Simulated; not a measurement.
# Ba2Cd2Sb2F2, LDA: a self-consistent calculation at fixed positions

Program: an electronic-structure code (development build), plane waves with its own PAW datasets. The cell matches entry 7026685 of the Crystallography Open Database, at 0.982 times its volume per atom.

## Input

Lengths are in Å, energies in eV and positions fractional. Keys for the starting density, mixing and convergence are left out.

```yaml
crystal:
  lattice:
    - [4.55203, 0.0, 0.0]
    - [0.0, 4.55203, 0.0]
    - [0.0, 0.0, 9.68221]
  atoms:
    - { symbol: Ba, position: [0.25, 0.25, 0.35865] }
    - { symbol: Ba, position: [0.75, 0.75, 0.64135] }
    - { symbol: Cd, position: [0.25, 0.75, 0.0] }
    - { symbol: Cd, position: [0.75, 0.25, 0.0] }
    - { symbol: Sb, position: [0.25, 0.25, 0.81486] }
    - { symbol: Sb, position: [0.75, 0.75, 0.18514] }
    - { symbol: F, position: [0.25, 0.75, 0.5] }
    - { symbol: F, position: [0.75, 0.25, 0.5] }
kpoints:
  mp_grid: { grid: [4, 4, 2], shift: [0.0, 0.0, 0.0] }
magnetization:
  spin_polarized: false
scf:
  occupations: { method: fermi_dirac }
  lower_state_search: "off"
hamiltonian:
  pseudopotentials: { kind: paw }
  xc: lda
basis:
  ecutwfc: 420
```

## Result

- Free energy: -42063.2000 eV per cell, -5257.9000 eV per atom (its zero depends on the PAW datasets)
- Energy extrapolated to zero smearing: -42063.1885 eV per cell
- Valence electrons: 104
- k-points at the start of the run: 12
- Spin: not polarised

Electrons near each atom are the smooth valence density's integral over a sphere (radii in Å: Ba 1.40, Cd 1.40, Sb 1.40, F 0.96). The spheres may overlap, only waves up to 11 Å⁻¹ are summed, and the values aren't ionic charges.

| Atom | Electrons |
|---|---|
| Ba 1 | 7.35 |
| Ba 2 | 7.35 |
| Cd 3 | 18.78 |
| Cd 4 | 18.78 |
| Sb 5 | 13.23 |
| Sb 6 | 13.23 |
| F 7 | 6.67 |
| F 8 | 6.67 |

Long-wave Fourier components of the smooth valence density, as its integral over the cell times exp(-iG·r), in electrons:

| h k l | d, Å | Re | Im |
|---|---|---|---|
| 0 0 1 | 9.682 | 24.6 | 0.00 |
| 0 0 2 | 4.841 | 27.5 | 0.00 |
| 0 1 1 | 4.120 | 12.1 | 0.00 |
| 0 1 -1 | 4.120 | -12.1 | 0.00 |
| 1 0 1 | 4.120 | 12.1 | 0.00 |
| 1 0 -1 | 4.120 | -12.1 | 0.00 |
| 0 1 2 | 3.316 | 22.0 | 0.00 |
| 0 1 -2 | 3.316 | -22.0 | 0.00 |
| 1 0 2 | 3.316 | 22.0 | 0.00 |
| 1 0 -2 | 3.316 | -22.0 | 0.00 |
| 0 0 3 | 3.227 | 5.91 | 0.00 |
| 1 1 0 | 3.219 | 13.0 | 0.00 |
| 1 -1 0 | 3.219 | -13.0 | 0.00 |
| 1 1 1 | 3.054 | 13.4 | 0.00 |

This state isn't known to be the ground state.
